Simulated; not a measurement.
# K2OsCl6, r2SCAN: a self-consistent calculation at fixed positions

Program: an electronic-structure code (development build), plane waves with its own PAW datasets. The cell is disordered. It was generated, and needn't be a real material.

## Input

Lengths are in Å, energies in eV and positions fractional. Keys for the starting density, mixing and convergence are left out.

```yaml
crystal:
  lattice:
    - [5.845224, 0.814914, -0.002816]
    - [0.922506, 7.470916, -0.127799]
    - [-0.387948, 1.142681, 5.788293]
  atoms:
    - { symbol: K, position: [0.536776, 0.499549, 0.533153], spin: 0.0 }
    - { symbol: K, position: [0.096982, 0.241354, 0.9712], spin: 0.0 }
    - { symbol: Os, position: [0.884669, 0.049761, 0.487171], spin: 2.0 }
    - { symbol: Cl, position: [0.01836, 0.530022, 0.32049], spin: 0.0 }
    - { symbol: Cl, position: [0.012381, 0.664508, 0.692979], spin: 0.0 }
    - { symbol: Cl, position: [0.611067, 0.789889, 0.852347], spin: 0.0 }
    - { symbol: Cl, position: [0.63761, 0.109712, 0.902865], spin: 0.0 }
    - { symbol: Cl, position: [0.998128, 0.830799, 0.040337], spin: 0.0 }
    - { symbol: Cl, position: [0.364311, 0.125346, 0.491978], spin: 0.0 }
kpoints:
  mp_grid: { grid: [3, 3, 3], shift: [0.5, 0.5, 0.5] }
magnetization:
  spin_polarized: true
scf:
  occupations: { method: fermi_dirac }
hamiltonian:
  pseudopotentials: { kind: paw }
  xc: r2scan
basis:
  ecutwfc: 500
```

## Result

- Free energy: -20982.7606 eV per cell, -2331.4178 eV per atom (its zero depends on the PAW datasets)
- Energy extrapolated to zero smearing: -20982.6791 eV per cell
- Valence electrons: 76
- k-points at the start of the run: 14
- Spin: collinear
- Total spin moment of the cell: about 2.0 μB

Electrons near each atom are the smooth valence density's integral over a sphere (radii in Å: K 1.40, Os 1.40, Cl 1.28). The spheres may overlap, only waves up to 11 Å⁻¹ are summed, and the values aren't ionic charges. The spin moments are the program's own, from other spheres that don't overlap.

| Atom | Electrons | Spin moment, μB |
|---|---|---|
| K 1 | 7.81 | 0.00 |
| K 2 | 7.82 | 0.00 |
| Os 3 | 13.98 | 3.26 |
| Cl 4 | 6.14 | -0.36 |
| Cl 5 | 6.14 | -0.35 |
| Cl 6 | 6.16 | -0.39 |
| Cl 7 | 6.20 | -0.14 |
| Cl 8 | 6.10 | -0.49 |
| Cl 9 | 6.14 | 0.01 |

Long-wave Fourier components of the smooth valence density, as the integral over the cell of the density times exp(-iG·r), in electrons:

| h k l | d, Å | Re | Im |
|---|---|---|---|
| 0 1 0 | 7.150 | 10.6 | -2.57 |
| 0 0 1 | 5.808 | -9.68 | 8.18 |
| 1 0 0 | 5.680 | 13.9 | 8.92 |
| 1 1 0 | 5.177 | -0.57 | 10.9 |
| 0 1 1 | 4.977 | -2.31 | 6.41 |
| 1 0 -1 | 4.248 | 5.89 | 3.51 |
| 0 1 -1 | 4.151 | 4.62 | 1.16 |
| 1 1 1 | 3.973 | -12.5 | -5.22 |
| 1 -1 0 | 3.959 | 8.07 | 5.27 |
| 1 0 1 | 3.897 | -2.08 | -10.0 |
| 1 1 -1 | 3.764 | -11.2 | -2.51 |
| 0 2 0 | 3.575 | 5.06 | -15.0 |
| 1 -1 -1 | 3.549 | -3.68 | 0.47 |
| 1 2 0 | 3.476 | 0.05 | 5.14 |

This state isn't known to be the ground state.
